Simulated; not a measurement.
# F6KVCs2, PBE: a self-consistent calculation at fixed positions

Program: an electronic-structure code (development build), plane waves with its own PAW datasets. The cell is strained, with displaced atoms. It was generated, and needn't be a real material.

## Input

Lengths are in Å, energies in eV and positions fractional. Keys for the starting density, mixing and convergence are left out.

```yaml
crystal:
  lattice:
    - [-0.055167, 4.425077, 4.360568]
    - [4.377844, -0.074521, 4.379923]
    - [4.457189, 4.523776, -0.153866]
  atoms:
    - { symbol: F, position: [0.775667, 0.229989, 0.222165] }
    - { symbol: F, position: [0.239594, 0.782265, 0.217035] }
    - { symbol: F, position: [0.219397, 0.784069, 0.774528] }
    - { symbol: F, position: [0.782369, 0.229466, 0.7712] }
    - { symbol: F, position: [0.211091, 0.222643, 0.780875] }
    - { symbol: F, position: [0.785068, 0.802617, 0.208489] }
    - { symbol: K, position: [0.501827, 0.491435, 0.503593] }
    - { symbol: V, position: [0.996717, 0.00291, 0.990066] }
    - { symbol: Cs, position: [0.245142, 0.262981, 0.252122] }
    - { symbol: Cs, position: [0.738923, 0.734726, 0.778874] }
kpoints:
  mp_grid: { grid: [4, 4, 4], shift: [0.0, 0.5, 0.0] }
magnetization:
  spin_polarized: false
scf:
  occupations: { method: fermi_dirac }
  lower_state_search: "off"
hamiltonian:
  pseudopotentials: { kind: paw }
  xc: pbe
basis:
  ecutwfc: 420
```

## Result

- Free energy: -20653.0207 eV per cell, -2065.3021 eV per atom (its zero depends on the PAW datasets)
- Energy extrapolated to zero smearing: -20652.8347 eV per cell
- Valence electrons: 82
- k-points at the start of the run: 32
- Spin: not polarised

Electrons near each atom are the smooth valence density's integral over a sphere (radii in Å: F 0.96, K 1.40, V 1.40, Cs 1.40). The spheres may overlap, only waves up to 11 Å⁻¹ are summed, and the values aren't ionic charges.

| Atom | Electrons |
|---|---|
| F 1 | 6.71 |
| F 2 | 6.69 |
| F 3 | 6.72 |
| F 4 | 6.72 |
| F 5 | 6.72 |
| F 6 | 6.74 |
| K 7 | 7.95 |
| V 8 | 12.92 |
| Cs 9 | 6.71 |
| Cs 10 | 6.71 |

Long-wave Fourier components of the smooth valence density, as its integral over the cell times exp(-iG·r), in electrons:

| h k l | d, Å | Re | Im |
|---|---|---|---|
| 0 0 1 | 5.286 | 12.0 | 0.91 |
| 0 1 0 | 5.162 | 10.2 | -1.03 |
| 1 0 0 | 5.134 | 10.4 | 0.21 |
| 1 1 1 | 5.049 | 11.0 | 0.17 |
| 1 0 1 | 4.509 | 19.5 | 2.42 |
| 0 1 1 | 4.444 | 19.7 | 1.42 |
| 1 1 0 | 4.443 | 20.5 | -1.26 |
| 0 1 -1 | 3.228 | 11.3 | 1.74 |
| 1 0 -1 | 3.190 | 10.9 | -0.36 |
| 1 1 2 | 3.172 | 10.1 | 0.58 |
| 1 -1 0 | 3.158 | 10.2 | 1.02 |
| 2 1 1 | 3.106 | 10.6 | 2.50 |
| 1 2 1 | 3.096 | 10.7 | 1.14 |
| 1 0 2 | 2.752 | 1.37 | 1.73 |

This state isn't known to be the ground state.
